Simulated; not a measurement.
# Cl8Li6Ir, a composed functional: a self-consistent calculation at fixed positions

Program: an electronic-structure code (development build), plane waves with its own PAW datasets. The cell is a known structure type with other elements put in, then strained and with its atoms displaced. It was generated, and needn't be a real material.

## Input

Lengths are in Å, energies in eV and positions fractional. Keys for the starting density, mixing and convergence are left out.

```yaml
crystal:
  lattice:
    - [0.021786, 5.159195, 5.163622]
    - [5.25301, -0.02514, 5.210547]
    - [5.208294, 5.161404, 0.019576]
  atoms:
    - { symbol: Cl, position: [0.739313, 0.260941, 0.233839] }
    - { symbol: Cl, position: [0.26974, 0.765056, 0.229249] }
    - { symbol: Cl, position: [0.269763, 0.736482, 0.757628] }
    - { symbol: Cl, position: [0.759558, 0.244927, 0.745024] }
    - { symbol: Cl, position: [0.245152, 0.268424, 0.740899] }
    - { symbol: Cl, position: [0.743883, 0.757832, 0.250474] }
    - { symbol: Cl, position: [0.253404, 0.257541, 0.232122] }
    - { symbol: Cl, position: [0.754294, 0.763835, 0.749952] }
    - { symbol: Li, position: [0.500588, 0.005154, 0.983009] }
    - { symbol: Li, position: [0.518583, 0.01109, 0.483079] }
    - { symbol: Li, position: [0.02014, 0.499954, 0.492047] }
    - { symbol: Li, position: [0.999061, 0.500196, 0.008977] }
    - { symbol: Li, position: [0.476519, 0.501117, 0.017268] }
    - { symbol: Li, position: [0.99273, 0.983844, 0.518254] }
    - { symbol: Ir, position: [0.002088, 0.994501, 0.999487] }
kpoints:
  mp_grid: { grid: [3, 3, 3], shift: [0.5, 0.0, 0.5] }
magnetization:
  spin_polarized: false
scf:
  occupations: { method: fermi_dirac, width: 0.0253 }
  lower_state_search: "off"
hamiltonian:
  pseudopotentials: { kind: paw }
  xc:
    exchange: { pbe: { weight: 1.0, kappa: 1.113, mu: 0.28 } }
    correlation: { pbe: { weight: 1.0, beta: 0.079 } }
basis:
  ecutwfc: 420
```

## Result

- Free energy: -22037.7601 eV per cell, -1469.1840 eV per atom (its zero depends on the PAW datasets)
- Energy extrapolated to zero smearing: -22037.7529 eV per cell
- Valence electrons: 91
- k-points at the start of the run: 14
- Spin: not polarised

Electrons near each atom are the smooth valence density's integral over a sphere (radii in Å: Cl 1.28, Li 1.40, Ir 1.40). The spheres may overlap, only waves up to 11 Å⁻¹ are summed, and the values aren't ionic charges.

| Atom | Electrons |
|---|---|
| Cl 1 | 6.26 |
| Cl 2 | 6.26 |
| Cl 3 | 6.25 |
| Cl 4 | 6.24 |
| Cl 5 | 6.25 |
| Cl 6 | 6.25 |
| Cl 7 | 6.30 |
| Cl 8 | 6.30 |
| Li 9 | 2.67 |
| Li 10 | 2.58 |
| Li 11 | 2.53 |
| Li 12 | 2.60 |
| Li 13 | 2.72 |
| Li 14 | 2.58 |
| Ir 15 | 15.57 |

Long-wave Fourier components of the smooth valence density, as its integral over the cell times exp(-iG·r), in electrons:

| h k l | d, Å | Re | Im |
|---|---|---|---|
| 0 1 0 | 6.038 | 14.3 | 0.49 |
| 1 1 1 | 5.999 | 14.2 | 0.01 |
| 0 0 1 | 5.969 | 16.4 | -0.07 |
| 1 0 0 | 5.965 | 13.1 | -0.37 |
| 0 1 1 | 5.219 | 9.27 | 0.85 |
| 1 1 0 | 5.177 | 9.17 | 1.77 |
| 1 0 1 | 5.173 | 9.14 | 0.15 |
| 1 2 1 | 3.699 | 7.66 | -0.77 |
| 1 -1 0 | 3.682 | 7.88 | 2.26 |
| 0 1 -1 | 3.669 | 7.85 | 0.29 |
| 1 1 2 | 3.666 | 7.87 | -0.54 |
| 1 0 -1 | 3.652 | 7.61 | -2.64 |
| 2 1 1 | 3.650 | 7.68 | 0.17 |
| 0 2 1 | 3.159 | 10.6 | 0.42 |

This state isn't known to be the ground state.
